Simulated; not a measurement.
# GaMn3C, a composed functional: a self-consistent calculation at fixed positions

Program: an electronic-structure code (development build), plane waves with its own PAW datasets. The cell matches entry 1008110 of the Crystallography Open Database, at 1.046 times its volume per atom.

## Input

Lengths are in Å, energies in eV and positions fractional. Keys for the starting density, mixing and convergence are left out.

```yaml
crystal:
  lattice:
    - [3.954722, 0.0, 0.0]
    - [0.0, 3.954722, 0.0]
    - [0.0, 0.0, 3.954722]
  atoms:
    - { symbol: Ga, position: [0.0, 0.0, 0.0] }
    - { symbol: Mn, position: [0.0, 0.5, 0.5] }
    - { symbol: Mn, position: [0.5, 0.0, 0.5] }
    - { symbol: Mn, position: [0.5, 0.5, 0.0] }
    - { symbol: C, position: [0.5, 0.5, 0.5] }
kpoints:
  mp_grid: { grid: [5, 5, 5], shift: [0.5, 0.5, 0.5] }
magnetization:
  spin_polarized: false
scf:
  occupations: { method: fermi_dirac, width: 0.0127 }
  lower_state_search: "off"
hamiltonian:
  pseudopotentials: { kind: paw }
  xc: { exchange: r2scan, correlation: pbesol }
basis:
  ecutwfc: 500
```

## Result

- Free energy: -15769.1317 eV per cell, -3153.8263 eV per atom (its zero depends on the PAW datasets)
- Energy extrapolated to zero smearing: -15769.1308 eV per cell
- Valence electrons: 62
- k-points at the start of the run: 10
- Spin: not polarised

Electrons near each atom are the smooth valence density's integral over a sphere (radii in Å: Ga 1.40, Mn 1.40, C 1.06). The spheres may overlap, only waves up to 11 Å⁻¹ are summed, and the values aren't ionic charges.

| Atom | Electrons |
|---|---|
| Ga 1 | 12.02 |
| Mn 2 | 14.84 |
| Mn 3 | 14.84 |
| Mn 4 | 14.84 |
| C 5 | 4.18 |

Long-wave Fourier components of the smooth valence density, as its integral over the cell times exp(-iG·r), in electrons:

| h k l | d, Å | Re | Im |
|---|---|---|---|
| 0 0 1 | 3.955 | -4.59 | 0.00 |
| 0 1 0 | 3.955 | -4.59 | 0.00 |
| 1 0 0 | 3.955 | -4.59 | 0.00 |
| 0 1 1 | 2.796 | 0.97 | 0.00 |
| 0 1 -1 | 2.796 | 0.97 | 0.00 |
| 1 0 1 | 2.796 | 0.97 | 0.00 |
| 1 0 -1 | 2.796 | 0.97 | 0.00 |
| 1 1 0 | 2.796 | 0.97 | 0.00 |
| 1 -1 0 | 2.796 | 0.97 | 0.00 |
| 1 1 1 | 2.283 | 31.4 | 0.00 |
| 1 1 -1 | 2.283 | 31.4 | 0.00 |
| 1 -1 1 | 2.283 | 31.4 | 0.00 |
| 1 -1 -1 | 2.283 | 31.4 | 0.00 |
| 0 0 2 | 1.977 | 30.2 | 0.00 |

This state isn't known to be the ground state.
